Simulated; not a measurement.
# Sb2Cd2Br2Se4, a composed functional: a self-consistent calculation at fixed positions

Program: an electronic-structure code (development build), plane waves with its own PAW datasets. The cell is a known structure type with other elements put in, then strained and with its atoms displaced. It was generated, and needn't be a real material.

## Input

Lengths are in Å, energies in eV and positions fractional. Keys for the starting density, mixing and convergence are left out.

```yaml
crystal:
  lattice:
    - [-0.021706, 4.068029, 0.01611]
    - [6.643994, -2.069735, -0.06543]
    - [0.277568, -0.040619, -9.895533]
  atoms:
    - { symbol: Sb, position: [0.318398, 0.575282, 0.311764] }
    - { symbol: Sb, position: [0.721436, 0.39453, 0.708361] }
    - { symbol: Cd, position: [0.059878, 0.010259, 0.02136] }
    - { symbol: Cd, position: [0.05812, 0.033702, 0.500536] }
    - { symbol: Br, position: [0.424104, 0.734515, 0.95697] }
    - { symbol: Br, position: [0.550199, 0.212819, 0.087006] }
    - { symbol: Se, position: [0.334317, 0.70765, 0.523363] }
    - { symbol: Se, position: [0.636754, 0.328498, 0.459144] }
    - { symbol: Se, position: [0.843784, 0.825888, 0.197811] }
    - { symbol: Se, position: [0.102893, 0.107328, 0.73185] }
kpoints:
  mp_grid: { grid: [3, 2, 1], shift: [0, 0, 0] }
magnetization:
  spin_polarized: false
scf:
  occupations: { method: fermi_dirac }
hamiltonian:
  pseudopotentials: { kind: paw }
  xc:
    exchange: pbe
    correlation: pbe
    exx: [{ coeff: 0.328, omega: 1.196 }, { coeff: 0.054 }]
basis:
  ecutwfc: 420
```

## Result

The hybrid ran on the mesh above. Its free energy and density were then corrected to a 5×3×2 mesh, by adding the change that a PBE run showed between the two meshes.

- Free energy: -56946.2925 eV per cell, -5694.6293 eV per atom (its zero depends on the PAW datasets)
- Valence electrons: 148
- k-points at the start of the run: 4
- Spin: not polarised

Electrons near each atom are the smooth valence density's integral over a sphere (radii in Å: Sb 1.40, Cd 1.40, Br 1.40, Se 1.40). The spheres may overlap, only waves up to 11 Å⁻¹ are summed, and the values aren't ionic charges.

| Atom | Electrons |
|---|---|
| Sb 1 | 13.13 |
| Sb 2 | 12.87 |
| Cd 3 | 19.28 |
| Cd 4 | 18.77 |
| Br 5 | 6.10 |
| Br 6 | 6.38 |
| Se 7 | 15.17 |
| Se 8 | 15.12 |
| Se 9 | 15.36 |
| Se 10 | 15.09 |

Long-wave Fourier components of the smooth valence density, as its integral over the cell times exp(-iG·r), in electrons:

| h k l | d, Å | Re | Im |
|---|---|---|---|
| 0 0 1 | 9.893 | -24.1 | -4.58 |
| 0 1 0 | 6.629 | 22.0 | -1.65 |
| 0 1 1 | 5.602 | 42.0 | 10.4 |
| 0 1 -1 | 5.416 | -5.28 | 3.06 |
| 0 0 2 | 4.946 | 22.1 | -12.7 |
| 0 1 2 | 4.036 | 23.0 | -15.2 |
| 1 -1 0 | 3.900 | 32.7 | -9.36 |
| 0 1 -2 | 3.896 | 20.3 | 15.7 |
| 1 0 0 | 3.877 | 17.4 | -9.56 |
| 1 -1 -1 | 3.651 | 3.76 | 3.59 |
| 1 0 1 | 3.614 | 13.1 | 11.3 |
| 1 0 -1 | 3.606 | 7.17 | 0.13 |
| 1 -1 1 | 3.606 | 21.5 | -6.06 |
| 0 2 0 | 3.314 | 8.15 | -6.48 |

This state isn't known to be the ground state.
